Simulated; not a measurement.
# Pd3Er3Sn3, PBE +U: a self-consistent calculation at fixed positions

Program: an electronic-structure code (development build), plane waves with its own PAW datasets. The cell is a known structure type with other elements put in, at an estimated volume. It was generated, and needn't be a real material.

## Input

Lengths are in Å, energies in eV and positions fractional. Keys for the starting density, mixing and convergence are left out.

```yaml
crystal:
  lattice:
    - [3.60881722, 6.25065093, 0.0]
    - [-3.60881722, 6.25065093, 0.0]
    - [0.0, 0.0, 4.26381372]
  atoms:
    - { symbol: Pd, position: [0.0, 0.0, 0.0], spin: 1.0 }
    - { symbol: Pd, position: [0.3333, 0.3334, 0.5], spin: 1.0 }
    - { symbol: Pd, position: [0.6667, 0.6666, 0.5], spin: 1.0 }
    - { symbol: Er, position: [0.5856, 0.4144, 0.0], spin: 3.0 }
    - { symbol: Er, position: [0.4144, 0.0, 0.0], spin: 3.0 }
    - { symbol: Er, position: [0.0, 0.5856, 0.0], spin: 3.0 }
    - { symbol: Sn, position: [0.2428, 0.7572, 0.5] }
    - { symbol: Sn, position: [0.7572, 0.0, 0.5] }
    - { symbol: Sn, position: [0.0, 0.2428, 0.5] }
kpoints:
  mp_grid: { grid: [3, 3, 4], shift: [0.0, 0.0, 0.0] }
magnetization:
  spin_polarized: true
scf:
  occupations: { method: fermi_dirac, width: 0.1319 }
hamiltonian:
  pseudopotentials: { kind: paw }
  xc: pbe
  hubbard:
    projectors: all-electron-ortho-atomic
    sites:
      - { species: Er, l: f, u: 6.2, j: 0.67 }
      - { species: Pd, l: d, u: 2.22, j: 1.0 }
basis:
  ecutwfc: 420
```

## Result

- Free energy: -75260.0407 eV per cell, -8362.2267 eV per atom (its zero depends on the PAW datasets)
- Energy extrapolated to zero smearing: -75259.9212 eV per cell
- Valence electrons: 162
- k-points at the start of the run: 19 (the crystal's symmetry wasn't imposed)
- Spin: collinear
- Total spin moment of the cell: about 9.2 μB

Electrons near each atom are the smooth valence density's integral over a sphere (radii in Å: Pd 1.40, Er 1.40, Sn 1.40). The spheres may overlap, only waves up to 11 Å⁻¹ are summed, and the values aren't ionic charges. The spin moments are the program's own, from other spheres that don't overlap.

| Atom | Electrons | Spin moment, μB |
|---|---|---|
| Pd 1 | 17.54 | -0.01 |
| Pd 2 | 17.41 | 0.00 |
| Pd 3 | 17.41 | 0.00 |
| Er 4 | 19.77 | 3.03 |
| Er 5 | 19.77 | 3.03 |
| Er 6 | 19.77 | 3.03 |
| Sn 7 | 12.41 | 0.00 |
| Sn 8 | 12.41 | -0.01 |
| Sn 9 | 12.41 | -0.01 |

Long-wave Fourier components of the smooth valence density, as the integral over the cell of the density times exp(-iG·r), in electrons:

| h k l | d, Å | Re | Im |
|---|---|---|---|
| 0 1 0 | 6.251 | -0.83 | 0.00 |
| 1 0 0 | 6.251 | -0.81 | 0.00 |
| 1 1 0 | 6.251 | -0.81 | 0.00 |
| 0 0 1 | 4.264 | 6.12 | 0.00 |
| 1 -1 0 | 3.609 | 11.4 | -12.5 |
| 1 2 0 | 3.609 | 11.4 | -12.5 |
| 2 1 0 | 3.609 | 11.4 | 12.5 |
| 0 1 1 | 3.522 | 4.80 | 0.00 |
| 0 1 -1 | 3.522 | 4.80 | 0.00 |
| 1 0 1 | 3.522 | 4.79 | 0.00 |
| 1 0 -1 | 3.522 | 4.79 | 0.00 |
| 1 1 1 | 3.522 | 4.78 | 0.00 |
| 1 1 -1 | 3.522 | 4.78 | 0.00 |
| 0 2 0 | 3.125 | 20.2 | 0.00 |

This state isn't known to be the ground state. An open f shell has many self-consistent states, and a run often ends in a higher one.
